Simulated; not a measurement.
# Ba2CaTeO6, r2SCAN: a self-consistent calculation at fixed positions

Program: an electronic-structure code (development build), plane waves with its own PAW datasets. The cell is disordered. It was generated, and needn't be a real material.

## Input

Lengths are in Å, energies in eV and positions fractional. Keys for the starting density, mixing and convergence are left out.

```yaml
crystal:
  lattice:
    - [5.347134, 0.651613, -0.546113]
    - [-0.753005, 5.608538, 0.1461]
    - [0.699372, 0.12208, 5.270912]
  atoms:
    - { symbol: Ba, position: [0.122789, 0.089338, 0.755374] }
    - { symbol: Ba, position: [0.784416, 0.817319, 0.277664] }
    - { symbol: Ca, position: [0.289258, 0.58199, 0.02895] }
    - { symbol: Te, position: [0.709426, 0.460238, 0.726414] }
    - { symbol: O, position: [0.516147, 0.218767, 0.011664] }
    - { symbol: O, position: [0.874101, 0.360182, 0.099582] }
    - { symbol: O, position: [0.577554, 0.137597, 0.56289] }
    - { symbol: O, position: [0.344978, 0.000227, 0.185325] }
    - { symbol: O, position: [0.094108, 0.187673, 0.242437] }
    - { symbol: O, position: [0.648121, 0.97162, 0.828379] }
kpoints:
  mp_grid: { grid: [4, 3, 4], shift: [0.0, 0.5, 0.5] }
magnetization:
  spin_polarized: false
scf:
  occupations: { method: fermi_dirac, width: 0.073 }
  lower_state_search: "off"
hamiltonian:
  pseudopotentials: { kind: paw }
  xc: r2scan
basis:
  ecutwfc: 500
```

## Result

- Free energy: -24146.4109 eV per cell, -2414.6411 eV per atom (its zero depends on the PAW datasets)
- Energy extrapolated to zero smearing: -24146.3907 eV per cell
- Valence electrons: 82
- k-points at the start of the run: 24
- Spin: not polarised

Electrons near each atom are the smooth valence density's integral over a sphere (radii in Å: Ba 1.40, Ca 1.40, Te 1.40, O 0.95). The spheres may overlap, only waves up to 11 Å⁻¹ are summed, and the values aren't ionic charges.

| Atom | Electrons |
|---|---|
| Ba 1 | 7.48 |
| Ba 2 | 7.46 |
| Ca 3 | 8.53 |
| Te 4 | 14.24 |
| O 5 | 5.54 |
| O 6 | 5.57 |
| O 7 | 5.51 |
| O 8 | 5.53 |
| O 9 | 5.52 |
| O 10 | 5.49 |

Long-wave Fourier components of the smooth valence density, as its integral over the cell times exp(-iG·r), in electrons:

| h k l | d, Å | Re | Im |
|---|---|---|---|
| 0 1 0 | 5.657 | 3.12 | -14.9 |
| 1 0 0 | 5.411 | -7.21 | 10.9 |
| 0 0 1 | 5.313 | 14.8 | 4.32 |
| 1 -1 0 | 3.941 | -3.65 | -7.94 |
| 0 1 1 | 3.935 | -0.72 | -8.30 |
| 1 1 0 | 3.880 | -1.46 | -8.00 |
| 1 0 1 | 3.855 | -14.1 | -15.3 |
| 0 1 -1 | 3.814 | -8.19 | 5.12 |
| 1 0 -1 | 3.730 | 10.9 | 0.11 |
| 1 1 1 | 3.203 | 2.78 | 9.05 |
| 1 -1 1 | 3.169 | 3.16 | 3.52 |
| 1 -1 -1 | 3.162 | -13.1 | 6.34 |
| 1 1 -1 | 3.068 | 1.81 | -5.75 |
| 0 2 0 | 2.829 | 9.89 | -3.74 |

This state isn't known to be the ground state.
